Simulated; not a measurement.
# Rh5B4La2, r2SCAN: a self-consistent calculation at fixed positions

Program: an electronic-structure code (development build), plane waves with its own PAW datasets. The cell is strained, with displaced atoms. It was generated, and needn't be a real material.

## Input

Lengths are in Å, energies in eV and positions fractional. Keys for the starting density, mixing and convergence are left out.

```yaml
crystal:
  lattice:
    - [-5.531701, -0.047476, 0.03337]
    - [2.731534, 0.006952, 5.897841]
    - [2.808738, 4.92129, -0.03143]
  atoms:
    - { symbol: Rh, position: [0.305859, 0.467241, 0.50766] }
    - { symbol: Rh, position: [0.730619, 0.479649, 0.49521] }
    - { symbol: B, position: [0.443821, 0.224406, 0.644747] }
    - { symbol: B, position: [0.772139, 0.265359, 0.303582] }
    - { symbol: B, position: [0.496938, 0.732799, 0.322558] }
    - { symbol: B, position: [0.196478, 0.724782, 0.646225] }
    - { symbol: La, position: [0.189036, 0.290727, 0.994846] }
    - { symbol: La, position: [0.811855, 0.693658, 0.961742] }
    - { symbol: Rh, position: [0.021554, 0.030229, 0.513588] }
    - { symbol: Rh, position: [0.523041, 0.985728, 0.518352] }
    - { symbol: Rh, position: [0.497149, 0.98301, 0.011196] }
kpoints:
  mp_grid: { grid: [4, 3, 4], shift: [0.5, 0.5, 0.0] }
magnetization:
  spin_polarized: false
scf:
  occupations: { method: fermi_dirac }
  lower_state_search: "off"
hamiltonian:
  pseudopotentials: { kind: paw }
  xc: r2scan
basis:
  ecutwfc: 500
```

## Result

- Free energy: -45237.1896 eV per cell, -4112.4718 eV per atom (its zero depends on the PAW datasets)
- Energy extrapolated to zero smearing: -45237.1312 eV per cell
- Valence electrons: 119
- k-points at the start of the run: 24
- Spin: not polarised

Electrons near each atom are the smooth valence density's integral over a sphere (radii in Å: Rh 1.40, B 1.15, La 1.40). The spheres may overlap, only waves up to 11 Å⁻¹ are summed, and the values aren't ionic charges.

| Atom | Electrons |
|---|---|
| Rh 1 | 17.10 |
| Rh 2 | 16.87 |
| B 3 | 3.52 |
| B 4 | 2.88 |
| B 5 | 3.03 |
| B 6 | 2.68 |
| La 7 | 8.29 |
| La 8 | 8.29 |
| Rh 9 | 16.65 |
| Rh 10 | 16.66 |
| Rh 11 | 16.50 |

Long-wave Fourier components of the smooth valence density, as its integral over the cell times exp(-iG·r), in electrons:

| h k l | d, Å | Re | Im |
|---|---|---|---|
| 0 1 0 | 5.914 | 9.66 | -5.11 |
| 0 0 1 | 4.897 | -32.6 | 3.50 |
| 1 0 -1 | 4.510 | -4.58 | -2.02 |
| 1 -1 -1 | 4.468 | -12.9 | -3.27 |
| 1 0 0 | 4.444 | -18.1 | -0.08 |
| 1 -1 0 | 4.421 | 0.54 | 2.27 |
| 0 1 -1 | 3.782 | 10.3 | 5.05 |
| 0 1 1 | 3.761 | 8.50 | 7.54 |
| 1 1 -1 | 3.080 | -19.8 | 2.32 |
| 1 1 0 | 3.053 | -13.1 | -4.27 |
| 1 -2 -1 | 3.040 | -10.9 | -5.35 |
| 1 -2 0 | 3.031 | -20.3 | 11.6 |
| 0 2 0 | 2.957 | 38.9 | 5.60 |
| 2 -1 -1 | 2.765 | -15.3 | 8.52 |

This state isn't known to be the ground state.
